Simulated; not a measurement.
# Ge4Ir4Ce4, PBE: a self-consistent calculation at fixed positions

Program: an electronic-structure code (development build), plane waves with its own PAW datasets. The cell matches entry 4002635 of the Crystallography Open Database, at 0.994 times its volume per atom.

## Input

Lengths are in Å, energies in eV and positions fractional. Keys for the starting density, mixing and convergence are left out.

```yaml
crystal:
  lattice:
    - [7.058108, 0.0, 0.0]
    - [0.0, 4.365607, 0.0]
    - [0.0, 0.0, 7.558124]
  atoms:
    - { symbol: Ge, position: [0.31949, 0.25, 0.41591] }
    - { symbol: Ge, position: [0.18051, 0.75, 0.91591] }
    - { symbol: Ge, position: [0.81949, 0.25, 0.08409] }
    - { symbol: Ge, position: [0.68051, 0.75, 0.58409] }
    - { symbol: Ir, position: [0.70834, 0.25, 0.41068] }
    - { symbol: Ir, position: [0.79166, 0.75, 0.91068] }
    - { symbol: Ir, position: [0.20834, 0.25, 0.08932] }
    - { symbol: Ir, position: [0.29166, 0.75, 0.58932] }
    - { symbol: Ce, position: [0.98895, 0.25, 0.69917] }
    - { symbol: Ce, position: [0.51105, 0.75, 0.19917] }
    - { symbol: Ce, position: [0.48895, 0.25, 0.80083] }
    - { symbol: Ce, position: [0.01105, 0.75, 0.30083] }
kpoints:
  mp_grid: { grid: [3, 4, 3], shift: [0.0, 0.5, 0.5] }
magnetization:
  spin_polarized: false
scf:
  occupations: { method: fermi_dirac }
  lower_state_search: "off"
hamiltonian:
  pseudopotentials: { kind: paw }
  xc: pbe
basis:
  ecutwfc: 420
```

## Result

- Free energy: -91234.1325 eV per cell, -7602.8444 eV per atom (its zero depends on the PAW datasets)
- Energy extrapolated to zero smearing: -91233.8348 eV per cell
- Valence electrons: 172
- k-points at the start of the run: 8
- Spin: not polarised

Electrons near each atom are the smooth valence density's integral over a sphere (radii in Å: Ge 1.40, Ir 1.40, Ce 1.40). The spheres may overlap, only waves up to 11 Å⁻¹ are summed, and the values aren't ionic charges.

| Atom | Electrons |
|---|---|
| Ge 1 | 13.24 |
| Ge 2 | 13.24 |
| Ge 3 | 13.24 |
| Ge 4 | 13.24 |
| Ir 5 | 16.09 |
| Ir 6 | 16.09 |
| Ir 7 | 16.09 |
| Ir 8 | 16.09 |
| Ce 9 | 9.47 |
| Ce 10 | 9.47 |
| Ce 11 | 9.47 |
| Ce 12 | 9.47 |

Long-wave Fourier components of the smooth valence density, as its integral over the cell times exp(-iG·r), in electrons:

| h k l | d, Å | Re | Im |
|---|---|---|---|
| 1 0 1 | 5.159 | 19.5 | 0.00 |
| 1 0 -1 | 5.159 | 19.5 | 0.00 |
| 0 1 1 | 3.780 | -23.5 | 0.00 |
| 0 1 -1 | 3.780 | 23.5 | 0.00 |
| 0 0 2 | 3.779 | 21.8 | 0.00 |
| 2 0 0 | 3.529 | -43.8 | 0.00 |
| 1 1 1 | 3.332 | -4.35 | 0.00 |
| 1 1 -1 | 3.332 | -4.35 | 0.00 |
| 1 -1 1 | 3.332 | 4.35 | 0.00 |
| 1 -1 -1 | 3.332 | 4.35 | 0.00 |
| 1 0 2 | 3.332 | -5.04 | 0.00 |
| 1 0 -2 | 3.332 | 5.04 | 0.00 |
| 2 0 1 | 3.198 | 1.58 | 0.00 |
| 2 0 -1 | 3.198 | -1.58 | 0.00 |

This state isn't known to be the ground state.
